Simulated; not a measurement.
# Ni4Si2O8, PBE +U: a self-consistent calculation at fixed positions

Program: an electronic-structure code (development build), plane waves with its own PAW datasets. The cell matches entry 9005832 of the Crystallography Open Database, at 1.025 times its volume per atom.

## Input

Lengths are in Å, energies in eV and positions fractional. Keys for the starting density, mixing and convergence are left out.

```yaml
crystal:
  lattice:
    - [0.0, 4.0512649, 4.0512649]
    - [4.0512649, 0.0, 4.0512649]
    - [4.0512649, 4.0512649, 0.0]
  atoms:
    - { symbol: Ni, position: [0.625, 0.625, 0.625] }
    - { symbol: Ni, position: [0.125, 0.625, 0.625] }
    - { symbol: Ni, position: [0.625, 0.625, 0.125] }
    - { symbol: Ni, position: [0.625, 0.125, 0.625] }
    - { symbol: Si, position: [0.0, 0.0, 0.0] }
    - { symbol: Si, position: [0.25, 0.25, 0.25] }
    - { symbol: O, position: [0.3686, 0.3686, 0.3686] }
    - { symbol: O, position: [0.3558, 0.8814, 0.8814] }
    - { symbol: O, position: [0.3686, 0.3686, 0.8942] }
    - { symbol: O, position: [0.8814, 0.3558, 0.8814] }
    - { symbol: O, position: [0.8942, 0.3686, 0.3686] }
    - { symbol: O, position: [0.8814, 0.8814, 0.8814] }
    - { symbol: O, position: [0.3686, 0.8942, 0.3686] }
    - { symbol: O, position: [0.8814, 0.8814, 0.3558] }
kpoints:
  mp_grid: { grid: [4, 4, 4], shift: [0.0, 0.0, 0.0] }
magnetization:
  spin_polarized: true
scf:
  occupations: { method: fermi_dirac }
hamiltonian:
  pseudopotentials: { kind: paw }
  xc: pbe
  hubbard:
    projectors: all-electron-ortho-atomic
    sites:
      - { species: Ni, l: d, u_eff: 4.02 }
      - { species: O, l: p, u_eff: 6.74 }
basis:
  ecutwfc: 420
```

## Result

- Free energy: -29151.4959 eV per cell, -2082.2497 eV per atom (its zero depends on the PAW datasets)
- Energy extrapolated to zero smearing: -29151.4959 eV per cell
- Valence electrons: 128
- k-points at the start of the run: 8
- Spin: collinear
- Total spin moment of the cell: about 8.0 μB

Electrons near each atom are the smooth valence density's integral over a sphere (radii in Å: Ni 1.38, Si 1.40, O 0.95). The spheres may overlap, only waves up to 11 Å⁻¹ are summed, and the values aren't ionic charges. The spin moments are the program's own, from other spheres that don't overlap.

| Atom | Electrons | Spin moment, μB |
|---|---|---|
| Ni 1 | 17.46 | 1.76 |
| Ni 2 | 17.46 | 1.76 |
| Ni 3 | 17.46 | 1.76 |
| Ni 4 | 17.46 | 1.76 |
| Si 5 | 6.48 | 0.00 |
| Si 6 | 6.48 | 0.00 |
| O 7 | 5.94 | 0.08 |
| O 8 | 5.94 | 0.08 |
| O 9 | 5.94 | 0.08 |
| O 10 | 5.94 | 0.08 |
| O 11 | 5.94 | 0.08 |
| O 12 | 5.94 | 0.08 |
| O 13 | 5.94 | 0.08 |
| O 14 | 5.94 | 0.08 |

Long-wave Fourier components of the smooth valence density, as its integral over the cell times exp(-iG·r), in electrons:

| h k l | d, Å | Re | Im |
|---|---|---|---|
| 0 0 1 | 4.678 | -18.1 | 18.1 |
| 0 1 0 | 4.678 | -18.1 | 18.1 |
| 1 0 0 | 4.678 | -18.1 | 18.1 |
| 1 1 1 | 4.678 | -18.1 | -18.1 |
| 0 1 -1 | 2.865 | 1.61 | 0.00 |
| 1 0 -1 | 2.865 | 1.61 | 0.00 |
| 1 1 2 | 2.865 | 1.61 | 0.00 |
| 1 2 1 | 2.865 | 1.61 | 0.00 |
| 1 -1 0 | 2.865 | 1.61 | 0.00 |
| 2 1 1 | 2.865 | 1.61 | 0.00 |
| 0 1 2 | 2.443 | 17.9 | 17.9 |
| 0 2 1 | 2.443 | 17.9 | 17.9 |
| 1 0 2 | 2.443 | 17.9 | 17.9 |
| 1 1 -1 | 2.443 | 17.9 | -17.9 |

This state isn't known to be the ground state.
